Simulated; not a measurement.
# CsTeIr5S2, PBE +U: a self-consistent calculation at fixed positions

Program: an electronic-structure code (development build), plane waves with its own PAW datasets. The cell is a known structure type with other elements put in, at an estimated volume. It was generated, and needn't be a real material.

## Input

Lengths are in Å, energies in eV and positions fractional. Keys for the starting density, mixing and convergence are left out.

```yaml
crystal:
  lattice:
    - [4.171882, 0.0, 0.0]
    - [0.0, 4.171882, 0.0]
    - [0.0, 0.0, 10.872991]
  atoms:
    - { symbol: Cs, position: [0.5, 0.5, 0.5] }
    - { symbol: Te, position: [0.5, 0.5, 0.0] }
    - { symbol: Ir, position: [0.0, 0.0, 0.0] }
    - { symbol: Ir, position: [0.0, 0.5, 0.19644] }
    - { symbol: Ir, position: [0.5, 0.0, 0.19644] }
    - { symbol: Ir, position: [0.0, 0.5, 0.80356] }
    - { symbol: Ir, position: [0.5, 0.0, 0.80356] }
    - { symbol: S, position: [0.0, 0.0, 0.31865] }
    - { symbol: S, position: [0.0, 0.0, 0.68135] }
kpoints:
  mp_grid: { grid: [4, 4, 2], shift: [0.0, 0.0, 0.5] }
magnetization:
  spin_polarized: false
scf:
  occupations: { method: gaussian, width: 0.214 }
  lower_state_search: "off"
hamiltonian:
  pseudopotentials: { kind: paw }
  xc: pbe
  hubbard:
    projectors: all-electron-ortho-atomic
    sites: [{ species: Ir, l: d, u_eff: 1.75 }]
basis:
  ecutwfc: 420
```

## Result

- Free energy: -74124.2941 eV per cell, -8236.0327 eV per atom (its zero depends on the PAW datasets)
- Energy extrapolated to zero smearing: -74124.2384 eV per cell
- Valence electrons: 122
- k-points at the start of the run: 6
- Spin: not polarised

Electrons near each atom are the smooth valence density's integral over a sphere (radii in Å: Cs 1.40, Te 1.40, Ir 1.40, S 1.32). The spheres may overlap, only waves up to 11 Å⁻¹ are summed, and the values aren't ionic charges.

| Atom | Electrons |
|---|---|
| Cs 1 | 6.71 |
| Te 2 | 13.90 |
| Ir 3 | 15.81 |
| Ir 4 | 15.83 |
| Ir 5 | 15.83 |
| Ir 6 | 15.83 |
| Ir 7 | 15.83 |
| S 8 | 5.41 |
| S 9 | 5.41 |

Eigenvalues of the Hubbard occupation matrices (for one spin):

- Ir 3 5d: 0.78 0.78 0.82 0.85 0.88
- Ir 4 5d: 0.69 0.73 0.83 0.90 0.91
- Ir 5 5d: 0.69 0.73 0.83 0.90 0.91
- Ir 6 5d: 0.69 0.73 0.83 0.90 0.91
- Ir 7 5d: 0.69 0.73 0.83 0.90 0.91

Long-wave Fourier components of the smooth valence density, as its integral over the cell times exp(-iG·r), in electrons:

| h k l | d, Å | Re | Im |
|---|---|---|---|
| 0 0 1 | 10.873 | 40.1 | 0.00 |
| 0 0 2 | 5.436 | -17.1 | 0.00 |
| 0 1 0 | 4.172 | 3.78 | 0.00 |
| 1 0 0 | 4.172 | 3.78 | 0.00 |
| 0 1 1 | 3.895 | 2.52 | 0.00 |
| 0 1 -1 | 3.895 | 2.52 | 0.00 |
| 1 0 1 | 3.895 | 2.52 | 0.00 |
| 1 0 -1 | 3.895 | 2.52 | 0.00 |
| 0 0 3 | 3.624 | -14.6 | 0.00 |
| 0 1 2 | 3.310 | -6.34 | 0.00 |
| 0 1 -2 | 3.310 | -6.34 | 0.00 |
| 1 0 2 | 3.310 | -6.34 | 0.00 |
| 1 0 -2 | 3.310 | -6.34 | 0.00 |
| 1 1 0 | 2.950 | -12.4 | 0.00 |

This state isn't known to be the ground state.
